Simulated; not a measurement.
# ThSe, PBEsol with spin-orbit coupling: a self-consistent calculation at fixed positions

Program: an electronic-structure code (development build), plane waves with its own PAW datasets. The cell is a known structure type with other elements put in, at an estimated volume, with no exact symmetry. It was generated, and needn't be a real material.

## Input

Lengths are in Å, energies in eV and positions fractional. Keys for the starting density, mixing and convergence are left out.

```yaml
crystal:
  lattice:
    - [0.08103109, 3.04206722, 2.99178152]
    - [3.20853989, -0.03246386, 3.10527647]
    - [3.20984576, 3.15686804, -0.03376973]
  atoms:
    - { symbol: Th, position: [0.992037, 0.015798, 0.012862] }
    - { symbol: Se, position: [0.51959, 0.495549, 0.490887] }
kpoints:
  mp_grid: { grid: [5, 5, 5], shift: [0.5, 0.5, 0.0] }
magnetization:
  noncollinear: true
  spin_orbit: true
scf:
  occupations: { method: fermi_dirac, width: 0.034 }
hamiltonian:
  pseudopotentials: { kind: paw_fr }
  xc: pbesol
basis:
  ecutwfc: 420
```

## Result

- Free energy: -18554.8170 eV per cell, -9277.4085 eV per atom (its zero depends on the PAW datasets)
- Energy extrapolated to zero smearing: -18554.8150 eV per cell
- Valence electrons: 28
- k-points at the start of the run: 63
- Spin: spinor wavefunctions, with every site's spin moment under 0.01 μB

Electrons near each atom are the smooth valence density's integral over a sphere (radii in Å: Th 1.40, Se 1.40). The spheres may overlap, only waves up to 11 Å⁻¹ are summed, and the values aren't ionic charges.

| Atom | Electrons |
|---|---|
| Th 1 | 8.48 |
| Se 2 | 15.10 |

Long-wave Fourier components of the smooth valence density, as the integral over the cell of the density times exp(-iG·r), in electrons:

| h k l | d, Å | Re | Im |
|---|---|---|---|
| 0 0 1 | 3.655 | -6.85 | -1.14 |
| 0 1 0 | 3.654 | -6.86 | -0.88 |
| 1 1 1 | 3.599 | -6.92 | -0.23 |
| 1 0 0 | 3.478 | -6.87 | 1.72 |
| 0 1 1 | 3.167 | 15.3 | 0.19 |
| 1 0 1 | 3.112 | 15.1 | -0.85 |
| 1 1 0 | 3.062 | 14.8 | -1.23 |
| 1 1 2 | 2.251 | 10.5 | -0.20 |
| 0 1 -1 | 2.237 | 10.4 | -0.29 |
| 1 2 1 | 2.231 | 10.3 | -0.48 |
| 1 -1 0 | 2.190 | 10.0 | -1.04 |
| 1 0 -1 | 2.173 | 9.86 | -1.31 |
| 2 1 1 | 2.132 | 9.64 | -1.44 |
| 1 2 2 | 1.921 | -6.55 | -0.60 |

This state isn't known to be the ground state.
